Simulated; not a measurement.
# Cu6S8P2, a composed functional +U: a self-consistent calculation at fixed positions

Program: an electronic-structure code (development build), plane waves with its own PAW datasets. The cell matches entry 1536131 of the Crystallography Open Database, at 1.014 times its volume per atom.

## Input

Lengths are in Å, energies in eV and positions fractional. Keys for the starting density, mixing and convergence are left out.

```yaml
crystal:
  lattice:
    - [6.48988697, 0.0, 0.0]
    - [0.0, 7.46437464, 0.0]
    - [0.0, 0.0, 6.20859156]
  atoms:
    - { symbol: Cu, position: [0.165, 0.0, 0.5] }
    - { symbol: Cu, position: [0.835, 0.5, 0.0] }
    - { symbol: S, position: [0.33, 0.255, 0.367] }
    - { symbol: S, position: [0.67, 0.245, 0.867] }
    - { symbol: S, position: [0.67, 0.755, 0.867] }
    - { symbol: S, position: [0.33, 0.745, 0.367] }
    - { symbol: P, position: [0.82, 0.0, 0.0] }
    - { symbol: P, position: [0.18, 0.5, 0.5] }
    - { symbol: Cu, position: [0.333, 0.245, 0.99] }
    - { symbol: Cu, position: [0.667, 0.255, 0.49] }
    - { symbol: Cu, position: [0.667, 0.745, 0.49] }
    - { symbol: Cu, position: [0.333, 0.755, 0.99] }
    - { symbol: S, position: [0.83, 0.0, 0.36] }
    - { symbol: S, position: [0.17, 0.5, 0.86] }
    - { symbol: S, position: [0.14, 0.0, 0.875] }
    - { symbol: S, position: [0.86, 0.5, 0.375] }
kpoints:
  mp_grid: { grid: [3, 3, 3], shift: [0.0, 0.5, 0.5] }
magnetization:
  spin_polarized: false
scf:
  occupations: { method: fermi_dirac }
  lower_state_search: "off"
hamiltonian:
  pseudopotentials: { kind: paw }
  xc:
    exchange: { pbe: { weight: 1.0, kappa: 0.844, mu: 0.1632 } }
    correlation: pbe
  hubbard:
    projectors: all-electron-ortho-atomic
    sites: [{ species: Cu, l: d, u_eff: 4.37 }]
basis:
  ecutwfc: 420
```

## Result

- Free energy: -48228.0182 eV per cell, -3014.2511 eV per atom (its zero depends on the PAW datasets)
- Energy extrapolated to zero smearing: -48228.0154 eV per cell
- Valence electrons: 172
- k-points at the start of the run: 8
- Spin: not polarised

Electrons near each atom are the smooth valence density's integral over a sphere (radii in Å: Cu 1.40, S 1.32, P 1.39). The spheres may overlap, only waves up to 11 Å⁻¹ are summed, and the values aren't ionic charges.

| Atom | Electrons |
|---|---|
| Cu 1 | 18.71 |
| Cu 2 | 18.71 |
| S 3 | 5.39 |
| S 4 | 5.39 |
| S 5 | 5.39 |
| S 6 | 5.39 |
| P 7 | 4.72 |
| P 8 | 4.72 |
| Cu 9 | 18.73 |
| Cu 10 | 18.73 |
| Cu 11 | 18.73 |
| Cu 12 | 18.73 |
| S 13 | 5.40 |
| S 14 | 5.40 |
| S 15 | 5.41 |
| S 16 | 5.41 |

Eigenvalues of the Hubbard occupation matrices (for one spin):

- Cu 1 3d: 0.98 0.98 0.98 0.98 0.99
- Cu 2 3d: 0.98 0.98 0.98 0.98 0.99
- Cu 9 3d: 0.98 0.98 0.98 0.99 0.99
- Cu 10 3d: 0.98 0.98 0.98 0.99 0.99
- Cu 11 3d: 0.98 0.98 0.98 0.99 0.99
- Cu 12 3d: 0.98 0.98 0.98 0.99 0.99

Long-wave Fourier components of the smooth valence density, as its integral over the cell times exp(-iG·r), in electrons:

| h k l | d, Å | Re | Im |
|---|---|---|---|
| 1 0 0 | 6.490 | -12.4 | 0.00 |
| 1 1 0 | 4.898 | 0.00 | -23.9 |
| 1 -1 0 | 4.898 | 0.00 | -23.9 |
| 0 1 1 | 4.773 | -24.5 | 0.01 |
| 0 1 -1 | 4.773 | -24.5 | -0.01 |
| 1 0 1 | 4.486 | 3.05 | -23.1 |
| 1 0 -1 | 4.486 | -3.05 | -23.1 |
| 1 1 1 | 3.845 | -14.3 | 0.26 |
| 1 1 -1 | 3.845 | -14.3 | -0.26 |
| 1 -1 1 | 3.845 | -14.3 | 0.26 |
| 1 -1 -1 | 3.845 | -14.3 | -0.26 |
| 0 2 0 | 3.732 | -27.1 | 0.00 |
| 2 0 0 | 3.245 | -57.7 | 0.00 |
| 1 2 0 | 3.235 | 58.9 | 0.00 |

This state isn't known to be the ground state.
